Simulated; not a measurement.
# Ni2Sr2O6, PBE: a self-consistent calculation at fixed positions

Program: an electronic-structure code (development build), plane waves with its own PAW datasets. The cell is a known structure type with other elements put in, then strained and with its atoms displaced. It was generated, and needn't be a real material.

## Input

Lengths are in Å, energies in eV and positions fractional. Keys for the starting density, mixing and convergence are left out.

```yaml
crystal:
  lattice:
    - [5.555886, -0.119713, -0.1111]
    - [-2.881617, 4.648106, -0.013925]
    - [-0.094955, -0.068565, 4.45977]
  atoms:
    - { symbol: Ni, position: [0.961601, 0.980172, 0.999298] }
    - { symbol: Ni, position: [0.992331, 0.994585, 0.486703] }
    - { symbol: Sr, position: [0.323707, 0.651429, 0.753538] }
    - { symbol: Sr, position: [0.646849, 0.319297, 0.243243] }
    - { symbol: O, position: [0.149695, 0.86663, 0.26152] }
    - { symbol: O, position: [0.247925, 0.094307, 0.742182] }
    - { symbol: O, position: [0.15399, 0.294781, 0.219905] }
    - { symbol: O, position: [0.839099, 0.162027, 0.764286] }
    - { symbol: O, position: [0.713168, 0.848531, 0.234331] }
    - { symbol: O, position: [0.830637, 0.707611, 0.773068] }
kpoints:
  mp_grid: { grid: [4, 4, 4], shift: [0.5, 0.5, 0.5] }
magnetization:
  spin_polarized: false
scf:
  occupations: { method: fermi_dirac }
  lower_state_search: "off"
hamiltonian:
  pseudopotentials: { kind: paw }
  xc: pbe
basis:
  ecutwfc: 420
```

## Result

- Free energy: -22169.8283 eV per cell, -2216.9828 eV per atom (its zero depends on the PAW datasets)
- Energy extrapolated to zero smearing: -22169.8240 eV per cell
- Valence electrons: 92
- k-points at the start of the run: 32
- Spin: not polarised

Electrons near each atom are the smooth valence density's integral over a sphere (radii in Å: Ni 1.38, Sr 1.40, O 0.95). The spheres may overlap, only waves up to 11 Å⁻¹ are summed, and the values aren't ionic charges.

| Atom | Electrons |
|---|---|
| Ni 1 | 21.80 |
| Ni 2 | 20.91 |
| Sr 3 | 8.02 |
| Sr 4 | 8.02 |
| O 5 | 5.75 |
| O 6 | 5.87 |
| O 7 | 5.77 |
| O 8 | 5.68 |
| O 9 | 5.99 |
| O 10 | 5.89 |

Long-wave Fourier components of the smooth valence density, as its integral over the cell times exp(-iG·r), in electrons:

| h k l | d, Å | Re | Im |
|---|---|---|---|
| 1 -1 0 | 4.844 | 35.3 | 1.66 |
| 1 0 0 | 4.654 | 34.0 | 4.14 |
| 0 1 0 | 4.583 | 35.2 | 2.59 |
| 0 0 1 | 4.455 | 2.61 | -1.14 |
| 1 -1 -1 | 3.312 | 4.52 | 5.06 |
| 1 0 -1 | 3.305 | -2.14 | 3.75 |
| 1 -1 1 | 3.247 | -2.60 | 0.54 |
| 0 1 -1 | 3.247 | 3.09 | 2.17 |
| 0 1 1 | 3.145 | -4.08 | -0.47 |
| 1 0 1 | 3.138 | 2.28 | 3.98 |
| 2 -1 0 | 2.774 | 26.0 | 5.18 |
| 1 -2 0 | 2.729 | 26.4 | -5.23 |
| 1 1 0 | 2.627 | 25.9 | 4.30 |
| 2 -2 0 | 2.422 | 11.4 | 1.74 |

This state isn't known to be the ground state.
